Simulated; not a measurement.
# PbGeS4Li2, r2SCAN: a self-consistent calculation at fixed positions

Program: an electronic-structure code (development build), plane waves with its own PAW datasets. The cell is strained, with displaced atoms. It was generated, and needn't be a real material.

## Input

Lengths are in Å, energies in eV and positions fractional. Keys for the starting density, mixing and convergence are left out.

```yaml
crystal:
  lattice:
    - [-3.325893, 3.314153, 3.851955]
    - [3.307492, -3.286081, 3.812895]
    - [3.272817, 3.233006, -3.82836]
  atoms:
    - { symbol: Pb, position: [0.029674, 0.003599, 0.051225] }
    - { symbol: Ge, position: [0.51035, 0.504956, 0.008566] }
    - { symbol: S, position: [0.459385, 0.483908, 0.596267] }
    - { symbol: S, position: [0.519525, 0.158543, 0.01782] }
    - { symbol: S, position: [0.880888, 0.827902, 0.395569] }
    - { symbol: S, position: [0.136923, 0.516343, 0.993309] }
    - { symbol: Li, position: [0.757588, 0.260762, 0.519768] }
    - { symbol: Li, position: [0.247321, 0.750536, 0.467628] }
kpoints:
  mp_grid: { grid: [4, 4, 4], shift: [0.5, 0.5, 0.0] }
magnetization:
  spin_polarized: false
scf:
  occupations: { method: fermi_dirac }
  lower_state_search: "off"
hamiltonian:
  pseudopotentials: { kind: paw }
  xc: r2scan
basis:
  ecutwfc: 500
```

## Result

- Free energy: -20264.3817 eV per cell, -2533.0477 eV per atom (its zero depends on the PAW datasets)
- Energy extrapolated to zero smearing: -20264.3817 eV per cell
- Valence electrons: 58
- k-points at the start of the run: 32
- Spin: not polarised

Electrons near each atom are the smooth valence density's integral over a sphere (radii in Å: Pb 1.40, Ge 1.40, S 1.32, Li 1.40). The spheres may overlap, only waves up to 11 Å⁻¹ are summed, and the values aren't ionic charges.

| Atom | Electrons |
|---|---|
| Pb 1 | 11.80 |
| Ge 2 | 13.50 |
| S 3 | 5.36 |
| S 4 | 5.46 |
| S 5 | 5.45 |
| S 6 | 5.41 |
| Li 7 | 2.75 |
| Li 8 | 3.01 |

Long-wave Fourier components of the smooth valence density, as its integral over the cell times exp(-iG·r), in electrons:

| h k l | d, Å | Re | Im |
|---|---|---|---|
| 1 0 -1 | 5.004 | -3.93 | 1.07 |
| 1 0 0 | 4.996 | -3.69 | -2.17 |
| 0 1 0 | 4.981 | -5.76 | 0.36 |
| 0 1 -1 | 4.960 | -4.44 | 1.09 |
| 1 -1 0 | 4.679 | 19.7 | -3.28 |
| 0 0 1 | 4.604 | 18.4 | -4.50 |
| 1 1 -1 | 3.832 | 8.13 | 0.79 |
| 1 -1 -1 | 3.290 | 14.1 | 1.50 |
| 1 -1 1 | 3.273 | 10.7 | -4.17 |
| 2 0 -1 | 2.977 | 19.8 | -8.65 |
| 0 2 -1 | 2.953 | 20.0 | -6.12 |
| 1 1 0 | 2.948 | 19.4 | 5.35 |
| 1 1 -2 | 2.943 | 19.0 | 10.8 |
| 2 -1 -1 | 2.767 | -2.06 | 6.79 |

This state isn't known to be the ground state.
